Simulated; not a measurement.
# Au6Sn6Ca6, RPBE: a self-consistent calculation at fixed positions

Program: an electronic-structure code (development build), plane waves with its own PAW datasets. The cell is a slab in vacuum. It was generated, and needn't be a real material.

## Input

Lengths are in Å, energies in eV and positions fractional. Keys for the starting density, mixing and convergence are left out.

```yaml
crystal:
  lattice:
    - [5.879655, 0.0, 0.0]
    - [2.630517, -8.044739, 0.0]
    - [0.0, 0.0, 21.551625]
  atoms:
    - { symbol: Au, position: [0.271903, 0.636704, 0.020433] }
    - { symbol: Au, position: [0.817535, 0.997486, 0.1504] }
    - { symbol: Au, position: [0.267449, 0.377398, 0.31085] }
    - { symbol: Au, position: [0.109325, 0.319942, 0.076122] }
    - { symbol: Au, position: [0.595543, 0.75925, 0.236948] }
    - { symbol: Au, position: [0.064181, 0.121449, 0.347268] }
    - { symbol: Sn, position: [0.614412, 0.580792, 0.099492] }
    - { symbol: Sn, position: [0.180733, 0.975784, 0.243217] }
    - { symbol: Sn, position: [0.656657, 0.34206, 0.364113] }
    - { symbol: Sn, position: [0.823084, 0.8079, 0.047556] }
    - { symbol: Sn, position: [0.291135, 0.244863, 0.18353] }
    - { symbol: Sn, position: [0.81604, 0.604273, 0.3153] }
    - { symbol: Ca, position: [0.267658, 0.976298, 0.106656] }
    - { symbol: Ca, position: [0.747781, 0.306415, 0.214327] }
    - { symbol: Ca, position: [0.276759, 0.728718, 0.356288] }
    - { symbol: Ca, position: [0.617928, 0.273337, 0.056766] }
    - { symbol: Ca, position: [0.09071, 0.654718, 0.176311] }
    - { symbol: Ca, position: [0.607236, 0.966874, 0.324296] }
kpoints:
  mp_grid: { grid: [3, 3, 1], shift: [0.5, 0.0, 0.0] }
magnetization:
  spin_polarized: false
scf:
  occupations: { method: fermi_dirac }
  lower_state_search: "off"
hamiltonian:
  pseudopotentials: { kind: paw }
  xc: rpbe
basis:
  ecutwfc: 420
```

## Result

- Free energy: -126107.2838 eV per cell, -7005.9602 eV per atom (its zero depends on the PAW datasets)
- Energy extrapolated to zero smearing: -126107.1241 eV per cell
- Valence electrons: 258
- k-points at the start of the run: 5
- Spin: not polarised

Electrons near each atom are the smooth valence density's integral over a sphere (radii in Å: Au 1.40, Sn 1.40, Ca 1.40). The spheres may overlap, only waves up to 11 Å⁻¹ are summed, and the values aren't ionic charges.

| Atom | Electrons |
|---|---|
| Au 1 | 17.85 |
| Au 2 | 17.96 |
| Au 3 | 17.93 |
| Au 4 | 17.91 |
| Au 5 | 18.22 |
| Au 6 | 17.96 |
| Sn 7 | 12.43 |
| Sn 8 | 12.57 |
| Sn 9 | 12.43 |
| Sn 10 | 12.31 |
| Sn 11 | 12.47 |
| Sn 12 | 12.67 |
| Ca 13 | 8.59 |
| Ca 14 | 8.52 |
| Ca 15 | 8.43 |
| Ca 16 | 8.50 |
| Ca 17 | 8.45 |
| Ca 18 | 8.59 |

Long-wave Fourier components of the smooth valence density, as its integral over the cell times exp(-iG·r), in electrons:

| h k l | d, Å | Re | Im |
|---|---|---|---|
| 0 0 1 | 21.552 | 59.1 | -184 |
| 0 0 2 | 10.776 | -45.5 | -28.5 |
| 0 1 0 | 8.045 | -4.11 | -2.72 |
| 0 1 1 | 7.537 | -14.1 | 8.95 |
| 0 1 -1 | 7.537 | 2.05 | 22.2 |
| 0 0 3 | 7.184 | 46.0 | -26.9 |
| 0 1 2 | 6.446 | -10.3 | -1.44 |
| 0 1 -2 | 6.446 | -28.5 | 15.7 |
| 1 0 0 | 5.588 | 5.81 | -10.2 |
| 1 1 0 | 5.452 | -1.18 | -7.64 |
| 1 0 1 | 5.410 | 0.61 | -7.16 |
| 1 0 -1 | 5.410 | 6.30 | -1.46 |
| 0 0 4 | 5.388 | -20.3 | -62.7 |
| 0 1 3 | 5.358 | -41.2 | 11.4 |

This state isn't known to be the ground state.
